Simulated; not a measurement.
# Ag4Na4O4, a composed functional: a self-consistent calculation at fixed positions

Program: an electronic-structure code (development build), plane waves with its own PAW datasets. The cell matches entry 1509474 of the Crystallography Open Database, at 1.029 times its volume per atom.

## Input

Lengths are in Å, energies in eV and positions fractional. Keys for the starting density, mixing and convergence are left out.

```yaml
crystal:
  lattice:
    - [0.0, 0.0, 4.661825]
    - [4.806214, -4.806214, 2.330913]
    - [4.806214, 4.806214, -2.330913]
  atoms:
    - { symbol: Ag, position: [0.1558, 0.0, 0.3116] }
    - { symbol: Ag, position: [0.1558, 0.6884, 0.0] }
    - { symbol: Ag, position: [0.8442, 0.0, 0.6884] }
    - { symbol: Ag, position: [0.8442, 0.3116, 0.0] }
    - { symbol: Na, position: [0.5, 0.6595, 0.6595] }
    - { symbol: Na, position: [0.1595, 0.3405, 0.6595] }
    - { symbol: Na, position: [0.5, 0.3405, 0.3405] }
    - { symbol: Na, position: [0.8405, 0.6595, 0.3405] }
    - { symbol: O, position: [0.0, 0.3068, 0.3068] }
    - { symbol: O, position: [0.3068, 0.6932, 0.3068] }
    - { symbol: O, position: [0.0, 0.6932, 0.6932] }
    - { symbol: O, position: [0.6932, 0.3068, 0.6932] }
kpoints:
  mp_grid: { grid: [4, 3, 3], shift: [0.0, 0.0, 0.0] }
magnetization:
  spin_polarized: false
scf:
  occupations: { method: cold, width: 0.2834 }
  lower_state_search: "off"
hamiltonian:
  pseudopotentials: { kind: paw }
  xc: { exchange: { b88: 0.34, rpbe: 0.66 }, correlation: lyp }
basis:
  ecutwfc: 420
```

## Result

- Free energy: -38635.9293 eV per cell, -3219.6608 eV per atom (its zero depends on the PAW datasets)
- Energy extrapolated to zero smearing: -38635.9293 eV per cell
- Valence electrons: 136
- k-points at the start of the run: 14
- Spin: not polarised

Electrons near each atom are the smooth valence density's integral over a sphere (radii in Å: Ag 1.40, Na 1.40, O 0.95). The spheres may overlap, only waves up to 11 Å⁻¹ are summed, and the values aren't ionic charges.

| Atom | Electrons |
|---|---|
| Ag 1 | 18.14 |
| Ag 2 | 18.14 |
| Ag 3 | 18.14 |
| Ag 4 | 18.14 |
| Na 5 | 8.39 |
| Na 6 | 8.39 |
| Na 7 | 8.39 |
| Na 8 | 8.39 |
| O 9 | 5.62 |
| O 10 | 5.62 |
| O 11 | 5.62 |
| O 12 | 5.62 |

Long-wave Fourier components of the smooth valence density, as the integral over the cell of the density times exp(-iG·r), in electrons:

| h k l | d, Å | Re | Im |
|---|---|---|---|
| 0 0 1 | 6.797 | -4.35 | 0.00 |
| 0 1 0 | 6.797 | -4.35 | 0.00 |
| 0 1 1 | 4.806 | -12.4 | 0.00 |
| 0 1 -1 | 4.806 | -12.4 | 0.00 |
| 1 0 -1 | 4.195 | 34.0 | 0.00 |
| 1 1 0 | 4.195 | 34.0 | 0.00 |
| 1 0 0 | 4.195 | 34.0 | 0.00 |
| 1 1 -1 | 4.195 | 34.0 | 0.00 |
| 0 0 2 | 3.398 | -18.5 | 0.00 |
| 0 2 0 | 3.398 | -18.5 | 0.00 |
| 1 0 -2 | 3.160 | -8.25 | 0.00 |
| 1 2 0 | 3.160 | -8.25 | 0.00 |
| 1 0 1 | 3.160 | -8.25 | 0.00 |
| 1 1 1 | 3.160 | -8.25 | 0.00 |

This state isn't known to be the ground state.
